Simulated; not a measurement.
# Cs2ICl6, PBE: a self-consistent calculation at fixed positions

Program: an electronic-structure code (development build), plane waves with its own PAW datasets. The cell is a known structure type with other elements put in, then strained and with its atoms displaced. It was generated, and needn't be a real material.

## Input

Lengths are in Å, energies in eV and positions fractional. Keys for the starting density, mixing and convergence are left out.

```yaml
crystal:
  lattice:
    - [-0.038877, 5.301423, 5.139227]
    - [5.114706, 0.060905, 5.039445]
    - [5.260035, 5.34697, -0.084424]
  atoms:
    - { symbol: Cs, position: [0.252149, 0.244451, 0.249293] }
    - { symbol: Cs, position: [0.748158, 0.742496, 0.766485] }
    - { symbol: I, position: [0.995457, 0.011395, 0.986822] }
    - { symbol: Cl, position: [0.740461, 0.258202, 0.24193] }
    - { symbol: Cl, position: [0.254567, 0.757668, 0.225237] }
    - { symbol: Cl, position: [0.241848, 0.77, 0.748652] }
    - { symbol: Cl, position: [0.764048, 0.235407, 0.758243] }
    - { symbol: Cl, position: [0.248106, 0.239716, 0.763538] }
    - { symbol: Cl, position: [0.760852, 0.760149, 0.24293] }
kpoints:
  mp_grid: { grid: [3, 3, 3], shift: [0.5, 0.5, 0.0] }
magnetization:
  spin_polarized: false
scf:
  occupations: { method: cold, width: 0.0739 }
  lower_state_search: "off"
hamiltonian:
  pseudopotentials: { kind: paw }
  xc: pbe
basis:
  ecutwfc: 420
```

## Result

- Free energy: -25339.4030 eV per cell, -2815.4892 eV per atom (its zero depends on the PAW datasets)
- Energy extrapolated to zero smearing: -25339.4039 eV per cell
- Valence electrons: 77
- k-points at the start of the run: 14
- Spin: not polarised

Electrons near each atom are the smooth valence density's integral over a sphere (radii in Å: Cs 1.40, I 1.40, Cl 1.28). The spheres may overlap, only waves up to 11 Å⁻¹ are summed, and the values aren't ionic charges.

| Atom | Electrons |
|---|---|
| Cs 1 | 6.69 |
| Cs 2 | 6.69 |
| I 3 | 14.98 |
| Cl 4 | 6.17 |
| Cl 5 | 6.17 |
| Cl 6 | 6.20 |
| Cl 7 | 6.21 |
| Cl 8 | 6.19 |
| Cl 9 | 6.18 |

Long-wave Fourier components of the smooth valence density, as its integral over the cell times exp(-iG·r), in electrons:

| h k l | d, Å | Re | Im |
|---|---|---|---|
| 0 0 1 | 6.122 | 17.3 | 1.10 |
| 1 0 0 | 6.053 | 14.9 | 0.34 |
| 1 1 1 | 5.987 | 15.8 | 0.46 |
| 0 1 0 | 5.896 | 16.1 | -0.99 |
| 1 0 1 | 5.293 | 12.9 | 2.63 |
| 0 1 1 | 5.204 | 12.9 | 1.52 |
| 1 1 0 | 5.129 | 13.0 | -1.53 |
| 1 1 2 | 3.749 | 11.1 | -0.55 |
| 1 0 -1 | 3.720 | 11.0 | -1.36 |
| 2 1 1 | 3.690 | 11.0 | 2.22 |
| 0 1 -1 | 3.677 | 10.9 | -1.97 |
| 1 -1 0 | 3.673 | 11.0 | -0.03 |
| 1 2 1 | 3.589 | 10.8 | 1.42 |
| 1 0 2 | 3.203 | 8.80 | 1.98 |

This state isn't known to be the ground state.
